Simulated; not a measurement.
# SrSn4, PBEsol: a self-consistent calculation at fixed positions

Program: an electronic-structure code (development build), plane waves with its own PAW datasets. The cell is a known structure type with other elements put in, then strained and with its atoms displaced. It was generated, and needn't be a real material.

## Input

Lengths are in Å, energies in eV and positions fractional. Keys for the starting density, mixing and convergence are left out.

```yaml
crystal:
  lattice:
    - [-0.032804, 4.931871, 0.006231]
    - [4.947326, -0.032804, -0.006805]
    - [2.465469, 2.442017, -5.991565]
  atoms:
    - { symbol: Sr, position: [0.018582, 0.989587, 0.993326] }
    - { symbol: Sn, position: [0.737338, 0.264817, 0.503362] }
    - { symbol: Sn, position: [0.251152, 0.748926, 0.489832] }
    - { symbol: Sn, position: [0.385231, 0.387219, 0.224971] }
    - { symbol: Sn, position: [0.620318, 0.603966, 0.759335] }
kpoints:
  mp_grid: { grid: [4, 4, 3], shift: [0.5, 0.0, 0.0] }
magnetization:
  spin_polarized: false
scf:
  occupations: { method: cold, width: 0.0804 }
  lower_state_search: "off"
hamiltonian:
  pseudopotentials: { kind: paw }
  xc: pbesol
basis:
  ecutwfc: 420
```

## Result

- Free energy: -27292.1145 eV per cell, -5458.4229 eV per atom (its zero depends on the PAW datasets)
- Energy extrapolated to zero smearing: -27292.1138 eV per cell
- Valence electrons: 66
- k-points at the start of the run: 24
- Spin: not polarised

Electrons near each atom are the smooth valence density's integral over a sphere (radii in Å: Sr 1.40, Sn 1.40). The spheres may overlap, only waves up to 11 Å⁻¹ are summed, and the values aren't ionic charges.

| Atom | Electrons |
|---|---|
| Sr 1 | 7.97 |
| Sn 2 | 12.29 |
| Sn 3 | 12.28 |
| Sn 4 | 12.35 |
| Sn 5 | 12.38 |

Long-wave Fourier components of the smooth valence density, as the integral over the cell of the density times exp(-iG·r), in electrons:

| h k l | d, Å | Re | Im |
|---|---|---|---|
| 0 0 1 | 5.991 | -13.5 | -0.06 |
| 0 1 1 | 4.577 | -6.64 | -0.49 |
| 0 1 0 | 4.568 | -11.1 | 0.03 |
| 1 0 0 | 4.564 | -10.3 | -0.54 |
| 1 0 1 | 4.556 | -9.50 | -1.02 |
| 1 -1 0 | 3.516 | 5.37 | -3.27 |
| 1 1 1 | 3.470 | 5.28 | 0.77 |
| 0 1 2 | 3.112 | 12.9 | 2.03 |
| 1 0 -1 | 3.108 | 16.0 | -1.39 |
| 0 1 -1 | 3.104 | 14.0 | -0.09 |
| 1 0 2 | 3.100 | 15.1 | 0.69 |
| 1 -1 -1 | 3.037 | 21.6 | -0.17 |
| 1 -1 1 | 3.027 | 23.6 | 1.02 |
| 1 1 2 | 3.003 | 21.8 | 0.85 |

This state isn't known to be the ground state.
